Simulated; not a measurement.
# Rh2Sn2Nd, r2SCAN: a self-consistent calculation at fixed positions

Program: an electronic-structure code (development build), plane waves with its own PAW datasets. The cell is a known structure type with other elements put in, at an estimated volume. It was generated, and needn't be a real material.

## Input

Lengths are in Å, energies in eV and positions fractional. Keys for the starting density, mixing and convergence are left out.

```yaml
crystal:
  lattice:
    - [0.0, 4.427077, 0.0]
    - [4.427077, 0.0, 0.0]
    - [2.213539, 2.213539, -5.25974]
  atoms:
    - { symbol: Rh, position: [0.75, 0.25, 0.5] }
    - { symbol: Rh, position: [0.25, 0.75, 0.5] }
    - { symbol: Sn, position: [0.39, 0.39, 0.22] }
    - { symbol: Sn, position: [0.61, 0.61, 0.78] }
    - { symbol: Nd, position: [0.0, 0.0, 0.0] }
kpoints:
  mp_grid: { grid: [5, 5, 4], shift: [0.5, 0.5, 0.5] }
magnetization:
  spin_polarized: false
scf:
  occupations: { method: methfessel_paxton, width: 0.0181 }
hamiltonian:
  pseudopotentials: { kind: paw }
  xc: r2scan
basis:
  ecutwfc: 500
```

## Result

- Free energy: -32252.1008 eV per cell, -6450.4202 eV per atom (its zero depends on the PAW datasets)
- Energy extrapolated to zero smearing: -32252.1007 eV per cell
- Valence electrons: 76
- k-points at the start of the run: 50 (the crystal's symmetry wasn't imposed)
- Spin: not polarised

Electrons near each atom are the smooth valence density's integral over a sphere (radii in Å: Rh 1.40, Sn 1.40, Nd 1.40). The spheres may overlap, only waves up to 11 Å⁻¹ are summed, and the values aren't ionic charges.

| Atom | Electrons |
|---|---|
| Rh 1 | 16.26 |
| Rh 2 | 16.26 |
| Sn 3 | 12.75 |
| Sn 4 | 12.75 |
| Nd 5 | 11.47 |

Long-wave Fourier components of the smooth valence density, as the integral over the cell of the density times exp(-iG·r), in electrons:

| h k l | d, Å | Re | Im |
|---|---|---|---|
| 0 0 1 | 5.260 | -14.3 | 0.00 |
| 0 1 1 | 4.080 | -6.77 | 0.00 |
| 1 0 1 | 4.080 | -6.77 | 0.00 |
| 0 1 0 | 4.080 | -6.77 | 0.00 |
| 1 0 0 | 4.080 | -6.77 | 0.00 |
| 1 -1 0 | 3.130 | 1.49 | 0.00 |
| 1 1 1 | 3.130 | 1.49 | 0.00 |
| 0 1 2 | 2.749 | 13.0 | 0.00 |
| 1 0 2 | 2.749 | 13.0 | 0.00 |
| 0 1 -1 | 2.749 | 13.0 | 0.00 |
| 1 0 -1 | 2.749 | 13.0 | 0.00 |
| 1 1 2 | 2.690 | 27.8 | 0.00 |
| 1 -1 1 | 2.690 | 27.8 | 0.00 |
| 1 -1 -1 | 2.690 | 27.8 | 0.00 |

This state isn't known to be the ground state. Spin polarisation was switched off, and a magnetic state may lie much lower.
